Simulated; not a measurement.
# Mo, PBE: a self-consistent calculation at fixed positions

Program: an electronic-structure code (development build), plane waves with its own PAW datasets. The system is an isolated atom, molecule or cluster in a periodic box.

## Input

Lengths are in Å, energies in eV and positions fractional. Keys for the starting density, mixing and convergence are left out.

```yaml
crystal:
  lattice:
    - [9.466551, 0.0, 0.0]
    - [0.0, 9.466551, 0.0]
    - [0.0, 0.0, 9.466551]
  atoms:
    - { symbol: Mo, position: [0.5, 0.5, 0.5], spin: 4.0 }
kpoints:
  mp_grid: { grid: [1, 1, 1], shift: [0.0, 0.0, 0.0] }
magnetization:
  spin_polarized: true
scf:
  occupations: { method: fermi_dirac }
hamiltonian:
  pseudopotentials: { kind: paw }
  xc: pbe
basis:
  ecutwfc: 420
```

## Result

- Free energy: -4949.7241 eV per cell, -4949.7241 eV per atom (its zero depends on the PAW datasets)
- Energy extrapolated to zero smearing: -4949.7241 eV per cell
- Valence electrons: 14
- k-points at the start of the run: 1
- Spin: collinear
- Total spin moment of the cell: about 6.0 μB

Electrons near each atom are the smooth valence density's integral over a sphere (radii in Å: Mo 1.40). The spheres may overlap, only waves up to 11 Å⁻¹ are summed, and the values aren't ionic charges. The spin moments are the program's own, from other spheres that don't overlap.

| Atom | Electrons | Spin moment, μB |
|---|---|---|
| Mo 1 | 12.23 | 5.99 |

Long-wave Fourier components of the smooth valence density, as its integral over the cell times exp(-iG·r), in electrons:

| h k l | d, Å | Re | Im |
|---|---|---|---|
| 0 0 1 | 9.467 | -13.0 | 0.00 |
| 0 1 0 | 9.467 | -13.0 | 0.00 |
| 1 0 0 | 9.467 | -13.0 | 0.00 |
| 0 1 1 | 6.694 | 12.2 | 0.00 |
| 0 1 -1 | 6.694 | 12.2 | 0.00 |
| 1 0 1 | 6.694 | 12.2 | 0.00 |
| 1 0 -1 | 6.694 | 12.2 | 0.00 |
| 1 1 0 | 6.694 | 12.2 | 0.00 |
| 1 -1 0 | 6.694 | 12.2 | 0.00 |
| 1 1 1 | 5.465 | -11.4 | 0.00 |
| 1 1 -1 | 5.465 | -11.4 | 0.00 |
| 1 -1 1 | 5.465 | -11.4 | 0.00 |
| 1 -1 -1 | 5.465 | -11.4 | 0.00 |
| 0 0 2 | 4.733 | 10.7 | 0.00 |

This state isn't known to be the ground state.
